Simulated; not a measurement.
# Er3Ge2NiAl3, PBE: a self-consistent calculation at fixed positions

Program: an electronic-structure code (development build), plane waves with its own PAW datasets. The cell is strained, with displaced atoms. It was generated, and needn't be a real material.

## Input

Lengths are in Å, energies in eV and positions fractional. Keys for the starting density, mixing and convergence are left out.

```yaml
crystal:
  lattice:
    - [6.689742, 0.023343, 0.008002]
    - [-3.324656, 5.80561, -0.020882]
    - [0.004855, -0.011828, 4.092619]
  atoms:
    - { symbol: Er, position: [0.99394, 0.384639, 0.471055] }
    - { symbol: Er, position: [0.410832, 0.00763, 0.520584] }
    - { symbol: Er, position: [0.558072, 0.586686, 0.529258] }
    - { symbol: Ge, position: [0.676408, 0.339804, 0.000104] }
    - { symbol: Ge, position: [0.324199, 0.664505, 0.001451] }
    - { symbol: Ni, position: [0.971813, 0.984698, 0.536366] }
    - { symbol: Al, position: [0.765426, 0.010318, 0.02913] }
    - { symbol: Al, position: [0.230924, 0.210584, 0.996181] }
    - { symbol: Al, position: [0.993931, 0.763932, 0.976782] }
kpoints:
  mp_grid: { grid: [3, 3, 5], shift: [0.5, 0.0, 0.5] }
magnetization:
  spin_polarized: false
scf:
  occupations: { method: fermi_dirac }
  lower_state_search: "off"
hamiltonian:
  pseudopotentials: { kind: paw }
  xc: pbe
basis:
  ecutwfc: 420
```

## Result

- Free energy: -52305.5663 eV per cell, -5811.7296 eV per atom (its zero depends on the PAW datasets)
- Energy extrapolated to zero smearing: -52304.7609 eV per cell
- Valence electrons: 121
- k-points at the start of the run: 23
- Spin: not polarised

Electrons near each atom are the smooth valence density's integral over a sphere (radii in Å: Er 1.40, Ge 1.40, Ni 1.38, Al 1.40). The spheres may overlap, only waves up to 11 Å⁻¹ are summed, and the values aren't ionic charges.

| Atom | Electrons |
|---|---|
| Er 1 | 20.22 |
| Er 2 | 20.15 |
| Er 3 | 20.19 |
| Ge 4 | 13.31 |
| Ge 5 | 13.29 |
| Ni 6 | 17.92 |
| Al 7 | 2.36 |
| Al 8 | 2.29 |
| Al 9 | 2.32 |

Long-wave Fourier components of the smooth valence density, as its integral over the cell times exp(-iG·r), in electrons:

| h k l | d, Å | Re | Im |
|---|---|---|---|
| 0 1 0 | 5.817 | -5.55 | -2.03 |
| 1 0 0 | 5.817 | -7.50 | 0.39 |
| 1 -1 0 | 5.782 | -6.11 | 5.62 |
| 0 0 1 | 4.093 | -39.6 | 5.65 |
| 1 1 0 | 3.365 | 18.7 | -25.9 |
| 0 1 -1 | 3.356 | -10.9 | -3.15 |
| 1 0 -1 | 3.348 | -9.66 | 3.57 |
| 1 -1 1 | 3.348 | -12.0 | 1.72 |
| 1 0 1 | 3.346 | -10.3 | -4.12 |
| 1 -2 0 | 3.345 | 13.1 | -33.5 |
| 2 -1 0 | 3.345 | 12.2 | 29.0 |
| 0 1 1 | 3.338 | -18.1 | 6.58 |
| 1 -1 -1 | 3.333 | -17.0 | -11.7 |
| 0 2 0 | 2.909 | 26.6 | 2.71 |

This state isn't known to be the ground state.
